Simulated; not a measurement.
# HSnTlCa, PBE: a self-consistent calculation at fixed positions

Program: an electronic-structure code (development build), plane waves with its own PAW datasets. The cell is a known structure type with other elements put in, at an estimated volume, with no exact symmetry. It was generated, and needn't be a real material.

## Input

Lengths are in Å, energies in eV and positions fractional. Keys for the starting density, mixing and convergence are left out.

```yaml
crystal:
  lattice:
    - [2.26380923, 3.86865268, -0.05342095]
    - [-2.24644362, 3.85862649, -0.02240492]
    - [-0.03513766, -0.04959499, 5.09931218]
  atoms:
    - { symbol: H, position: [0.669584, 0.667768, 0.964294] }
    - { symbol: Sn, position: [0.345013, 0.318751, 0.446577] }
    - { symbol: Tl, position: [0.656388, 0.68382, 0.624443] }
    - { symbol: Ca, position: [0.018165, 0.990537, 0.996668] }
kpoints:
  mp_grid: { grid: [5, 5, 4], shift: [0.5, 0.5, 0.5] }
magnetization:
  spin_polarized: false
scf:
  occupations: { method: methfessel_paxton, width: 0.0484 }
  lower_state_search: "off"
hamiltonian:
  pseudopotentials: { kind: paw }
  xc: pbe
basis:
  ecutwfc: 420
```

## Result

- Free energy: -19301.0871 eV per cell, -4825.2718 eV per atom (its zero depends on the PAW datasets)
- Energy extrapolated to zero smearing: -19301.0871 eV per cell
- Valence electrons: 38
- k-points at the start of the run: 50
- Spin: not polarised

Electrons near each atom are the smooth valence density's integral over a sphere (radii in Å: H 0.66, Sn 1.40, Tl 1.40, Ca 1.40). The spheres may overlap, only waves up to 11 Å⁻¹ are summed, and the values aren't ionic charges.

| Atom | Electrons |
|---|---|
| H 1 | 0.68 |
| Sn 2 | 12.40 |
| Tl 3 | 11.65 |
| Ca 4 | 8.37 |

Long-wave Fourier components of the smooth valence density, as its integral over the cell times exp(-iG·r), in electrons:

| h k l | d, Å | Re | Im |
|---|---|---|---|
| 0 0 1 | 5.098 | -9.35 | 3.80 |
| 1 0 0 | 3.902 | -4.20 | -1.02 |
| 0 1 0 | 3.888 | -1.45 | 0.05 |
| 1 1 0 | 3.863 | -3.57 | 0.10 |
| 1 0 -1 | 3.132 | 19.4 | 3.45 |
| 1 1 -1 | 3.108 | 5.38 | -2.21 |
| 0 1 1 | 3.094 | 3.43 | 2.69 |
| 0 1 -1 | 3.088 | 17.9 | 4.25 |
| 1 0 1 | 3.067 | 5.92 | 1.11 |
| 1 1 1 | 3.050 | 18.6 | -4.52 |
| 0 0 2 | 2.549 | 10.8 | -0.91 |
| 1 -1 0 | 2.255 | 15.2 | -0.92 |
| 2 1 0 | 2.240 | 15.3 | -0.95 |
| 1 2 0 | 2.232 | 15.1 | -0.04 |

This state isn't known to be the ground state.
